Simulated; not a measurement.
# HSiGaEu, PBE: a self-consistent calculation at fixed positions

Program: an electronic-structure code (development build), plane waves with its own PAW datasets. The cell is a known structure type with other elements put in, then strained and with its atoms displaced. It was generated, and needn't be a real material.

## Input

Lengths are in Å, energies in eV and positions fractional. Keys for the starting density, mixing and convergence are left out.

```yaml
crystal:
  lattice:
    - [4.185799, -0.033513, 0.060538]
    - [-2.121923, 3.574037, 0.020882]
    - [0.070478, 0.068761, 5.070799]
  atoms:
    - { symbol: H, position: [0.665871, 0.364815, 0.855227] }
    - { symbol: Si, position: [0.345229, 0.671781, 0.431953] }
    - { symbol: Ga, position: [0.671703, 0.341758, 0.56974] }
    - { symbol: Eu, position: [0.032745, 0.997356, 0.983856] }
kpoints:
  mp_grid: { grid: [5, 5, 4], shift: [0.5, 0.0, 0.0] }
magnetization:
  spin_polarized: true
scf:
  occupations: { method: fermi_dirac, width: 0.0253 }
hamiltonian:
  pseudopotentials: { kind: paw }
  xc: pbe
basis:
  ecutwfc: 420
```

## Result

- Free energy: -13202.4222 eV per cell, -3300.6055 eV per atom (its zero depends on the PAW datasets)
- Energy extrapolated to zero smearing: -13202.4217 eV per cell
- Valence electrons: 35
- k-points at the start of the run: 51
- Spin: collinear
- Total spin moment of the cell: about 7.0 μB

Electrons near each atom are the smooth valence density's integral over a sphere (radii in Å: H 0.66, Si 1.40, Ga 1.40, Eu 1.40). The spheres may overlap, only waves up to 11 Å⁻¹ are summed, and the values aren't ionic charges. The spin moments are the program's own, from other spheres that don't overlap.

| Atom | Electrons | Spin moment, μB |
|---|---|---|
| H 1 | 0.77 | -0.01 |
| Si 2 | 3.29 | -0.03 |
| Ga 3 | 12.49 | 0.00 |
| Eu 4 | 14.81 | 6.56 |

Long-wave Fourier components of the smooth valence density, as the integral over the cell of the density times exp(-iG·r), in electrons:

| h k l | d, Å | Re | Im |
|---|---|---|---|
| 0 0 1 | 5.068 | 1.38 | 5.71 |
| 1 -1 0 | 3.633 | 5.09 | -10.4 |
| 1 0 0 | 3.580 | 4.84 | 5.73 |
| 0 1 0 | 3.556 | 4.38 | -7.20 |
| 1 0 1 | 2.979 | 9.56 | -8.91 |
| 1 -1 1 | 2.967 | 18.1 | 2.97 |
| 0 1 1 | 2.950 | 18.1 | 4.61 |
| 1 -1 -1 | 2.938 | 9.00 | 4.65 |
| 0 1 -1 | 2.873 | 9.88 | 7.10 |
| 1 0 -1 | 2.872 | 17.1 | -7.04 |
| 0 0 2 | 2.534 | 13.5 | -3.66 |
| 1 0 2 | 2.107 | 8.92 | 6.23 |
| 2 -1 0 | 2.092 | 13.6 | -2.65 |
| 0 1 2 | 2.092 | -0.32 | 0.34 |

This state isn't known to be the ground state.
